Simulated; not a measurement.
# O2Co2, r2SCAN: a self-consistent calculation at fixed positions

Program: an electronic-structure code (development build), plane waves with its own PAW datasets. The cell is a known structure type with other elements put in, then strained and with its atoms displaced. It was generated, and needn't be a real material.

## Input

Lengths are in Å, energies in eV and positions fractional. Keys for the starting density, mixing and convergence are left out.

```yaml
crystal:
  lattice:
    - [2.850951, 0.022438, -0.023432]
    - [0.022438, 2.739891, 0.042501]
    - [-0.0412, 0.074728, 4.972152]
  atoms:
    - { symbol: O, position: [0.011478, 0.025373, 0.239459] }
    - { symbol: O, position: [0.043188, 0.010219, 0.749253] }
    - { symbol: Co, position: [0.483368, 0.97588, 0.984191], spin: 3.0 }
    - { symbol: Co, position: [0.977505, 0.505143, 0.508316], spin: 3.0 }
kpoints:
  mp_grid: { grid: [6, 7, 4], shift: [0.0, 0.0, 0.5] }
magnetization:
  spin_polarized: true
scf:
  occupations: { method: gaussian, width: 0.0122 }
hamiltonian:
  pseudopotentials: { kind: paw }
  xc: r2scan
basis:
  ecutwfc: 500
```

## Result

- Free energy: -11398.3314 eV per cell, -2849.5828 eV per atom (its zero depends on the PAW datasets)
- Energy extrapolated to zero smearing: -11398.3314 eV per cell
- Valence electrons: 46
- k-points at the start of the run: 84
- Spin: collinear
- Total spin moment of the cell: about 2.0 μB

Electrons near each atom are the smooth valence density's integral over a sphere (radii in Å: O 0.95, Co 1.39). The spheres may overlap, only waves up to 11 Å⁻¹ are summed, and the values aren't ionic charges. The spin moments are the program's own, from other spheres that don't overlap.

| Atom | Electrons | Spin moment, μB |
|---|---|---|
| O 1 | 5.79 | -0.03 |
| O 2 | 5.93 | -0.01 |
| Co 3 | 17.66 | 0.87 |
| Co 4 | 17.57 | 0.89 |

Long-wave Fourier components of the smooth valence density, as its integral over the cell times exp(-iG·r), in electrons:

| h k l | d, Å | Re | Im |
|---|---|---|---|
| 0 0 1 | 4.970 | 0.28 | 2.25 |
| 1 0 0 | 2.850 | 8.31 | -1.05 |
| 0 1 0 | 2.739 | 8.10 | 1.23 |
| 1 0 -1 | 2.491 | -22.9 | -2.10 |
| 0 0 2 | 2.485 | 14.6 | 0.50 |
| 1 0 1 | 2.455 | -21.1 | -3.38 |
| 0 1 1 | 2.430 | 21.7 | 1.81 |
| 0 1 -1 | 2.368 | 22.3 | 0.68 |
| 1 1 0 | 1.991 | -13.0 | -5.16 |
| 1 -1 0 | 1.959 | -12.9 | -1.55 |
| 1 0 -2 | 1.889 | -5.57 | 4.46 |
| 0 1 2 | 1.869 | -5.98 | 4.61 |
| 1 0 2 | 1.858 | -5.09 | -1.87 |
| 1 1 1 | 1.855 | 0.88 | -2.74 |

This state isn't known to be the ground state.
